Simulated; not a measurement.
# Sr2Au2Bi2, a composed functional: a self-consistent calculation at fixed positions

Program: an electronic-structure code (development build), plane waves with its own PAW datasets. The cell is disordered. It was generated, and needn't be a real material.

## Input

Lengths are in Å, energies in eV and positions fractional. Keys for the starting density, mixing and convergence are left out.

```yaml
crystal:
  lattice:
    - [5.801934, -1.292115, -0.670376]
    - [1.383, 5.618336, 0.075392]
    - [0.683825, -0.519705, 5.662313]
  atoms:
    - { symbol: Sr, position: [0.695379, 0.780584, 0.81724] }
    - { symbol: Sr, position: [0.359199, 0.039072, 0.277137] }
    - { symbol: Au, position: [0.883659, 0.320363, 0.058352] }
    - { symbol: Au, position: [0.170484, 0.016859, 0.776575] }
    - { symbol: Bi, position: [0.257882, 0.547923, 0.555315] }
    - { symbol: Bi, position: [0.787314, 0.2696, 0.553847] }
kpoints:
  mp_grid: { grid: [3, 3, 3], shift: [0.5, 0.0, 0.5] }
magnetization:
  spin_polarized: false
scf:
  occupations: { method: fermi_dirac }
  lower_state_search: "off"
hamiltonian:
  pseudopotentials: { kind: paw }
  xc: { exchange: { pbe: 0.89, b88: 0.11 }, correlation: pbe }
basis:
  ecutwfc: 420
```

## Result

- Free energy: -58203.6500 eV per cell, -9700.6083 eV per atom (its zero depends on the PAW datasets)
- Energy extrapolated to zero smearing: -58203.5959 eV per cell
- Valence electrons: 88
- k-points at the start of the run: 14
- Spin: not polarised

Electrons near each atom are the smooth valence density's integral over a sphere (radii in Å: Sr 1.40, Au 1.40, Bi 1.40). The spheres may overlap, only waves up to 11 Å⁻¹ are summed, and the values aren't ionic charges.

| Atom | Electrons |
|---|---|
| Sr 1 | 8.05 |
| Sr 2 | 8.05 |
| Au 3 | 17.78 |
| Au 4 | 17.84 |
| Bi 5 | 12.84 |
| Bi 6 | 12.88 |

Long-wave Fourier components of the smooth valence density, as the integral over the cell of the density times exp(-iG·r), in electrons:

| h k l | d, Å | Re | Im |
|---|---|---|---|
| 1 0 0 | 5.979 | 15.2 | -2.60 |
| 0 1 0 | 5.779 | 4.88 | -19.7 |
| 0 0 1 | 5.719 | -3.18 | 18.1 |
| 1 1 0 | 4.201 | 12.1 | -26.1 |
| 1 0 1 | 4.186 | 15.7 | 16.0 |
| 0 1 -1 | 4.164 | 14.6 | -11.0 |
| 1 -1 0 | 4.111 | -15.4 | 2.31 |
| 1 0 -1 | 4.081 | 3.15 | 4.82 |
| 0 1 1 | 3.972 | -1.40 | 4.80 |
| 1 -1 1 | 3.422 | 4.70 | 9.93 |
| 1 1 -1 | 3.413 | -11.0 | -25.1 |
| 1 1 1 | 3.360 | -4.57 | -11.4 |
| 1 -1 -1 | 3.260 | 0.60 | -17.8 |
| 2 0 0 | 2.989 | -24.5 | 7.83 |

This state isn't known to be the ground state.
